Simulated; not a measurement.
# Ni5ErMn3CoN, r2SCAN: a self-consistent calculation at fixed positions

Program: an electronic-structure code (development build), plane waves with its own PAW datasets. The cell is a stack of two films. It was generated, and needn't be a real material.

## Input

Lengths are in Å, energies in eV and positions fractional. Keys for the starting density, mixing and convergence are left out.

```yaml
crystal:
  lattice:
    - [3.855596, 0.031949, -0.022519]
    - [0.0356, 4.588401, 0.018093]
    - [-0.050726, 0.036577, 8.787301]
  atoms:
    - { symbol: Ni, position: [0.512959, 0.926213, 0.459843] }
    - { symbol: Ni, position: [0.49402, 0.432599, 0.284229] }
    - { symbol: Er, position: [0.485155, 0.88534, 0.097005] }
    - { symbol: Ni, position: [0.035053, 0.433183, 0.084755] }
    - { symbol: Ni, position: [0.015892, 0.171537, 0.364594] }
    - { symbol: Ni, position: [0.025408, 0.660016, 0.368225] }
    - { symbol: Mn, position: [0.138778, 0.599892, 0.671888] }
    - { symbol: Mn, position: [0.617464, 0.589245, 0.845936] }
    - { symbol: Mn, position: [0.137556, 0.052563, 0.847181] }
    - { symbol: Co, position: [0.626204, 0.084859, 0.669401] }
    - { symbol: "N", position: [0.123043, 0.58498, 0.851261] }
kpoints:
  mp_grid: { grid: [5, 4, 2], shift: [0.0, 0.0, 0.0] }
magnetization:
  spin_polarized: false
scf:
  occupations: { method: gaussian, width: 0.0397 }
  lower_state_search: standard
hamiltonian:
  pseudopotentials: { kind: paw }
  xc: r2scan
basis:
  ecutwfc: 500
```

## Result

- Free energy: -58542.6319 eV per cell, -5322.0574 eV per atom (its zero depends on the PAW datasets)
- Energy extrapolated to zero smearing: -58542.6150 eV per cell
- Valence electrons: 179
- k-points at the start of the run: 22
- Spin: not polarised

Electrons near each atom are the smooth valence density's integral over a sphere (radii in Å: Ni 1.38, Er 1.40, Mn 1.40, Co 1.39, N 1.02). The spheres may overlap, only waves up to 11 Å⁻¹ are summed, and the values aren't ionic charges.

| Atom | Electrons |
|---|---|
| Ni 1 | 17.94 |
| Ni 2 | 17.86 |
| Er 3 | 20.11 |
| Ni 4 | 17.56 |
| Ni 5 | 17.81 |
| Ni 6 | 17.93 |
| Mn 7 | 15.43 |
| Mn 8 | 15.06 |
| Mn 9 | 14.48 |
| Co 10 | 16.71 |
| N 11 | 5.34 |

Long-wave Fourier components of the smooth valence density, as its integral over the cell times exp(-iG·r), in electrons:

| h k l | d, Å | Re | Im |
|---|---|---|---|
| 0 0 1 | 8.787 | -7.33 | -13.6 |
| 0 1 0 | 4.588 | -2.08 | 10.0 |
| 0 0 2 | 4.393 | -14.9 | 19.4 |
| 0 1 1 | 4.081 | -19.2 | 12.5 |
| 0 1 -1 | 4.053 | -8.21 | -9.45 |
| 1 0 0 | 3.855 | -2.74 | -10.9 |
| 1 0 -1 | 3.546 | 2.75 | -2.73 |
| 1 0 1 | 3.515 | -4.20 | -7.72 |
| 0 1 2 | 3.186 | 19.7 | 6.94 |
| 0 1 -2 | 3.160 | 19.6 | 14.0 |
| 1 1 0 | 2.975 | -21.8 | -6.36 |
| 0 0 3 | 2.929 | 15.9 | -37.1 |
| 1 -1 0 | 2.928 | -28.9 | 18.8 |
| 1 0 -2 | 2.915 | -3.65 | -19.0 |

This state isn't known to be the ground state.
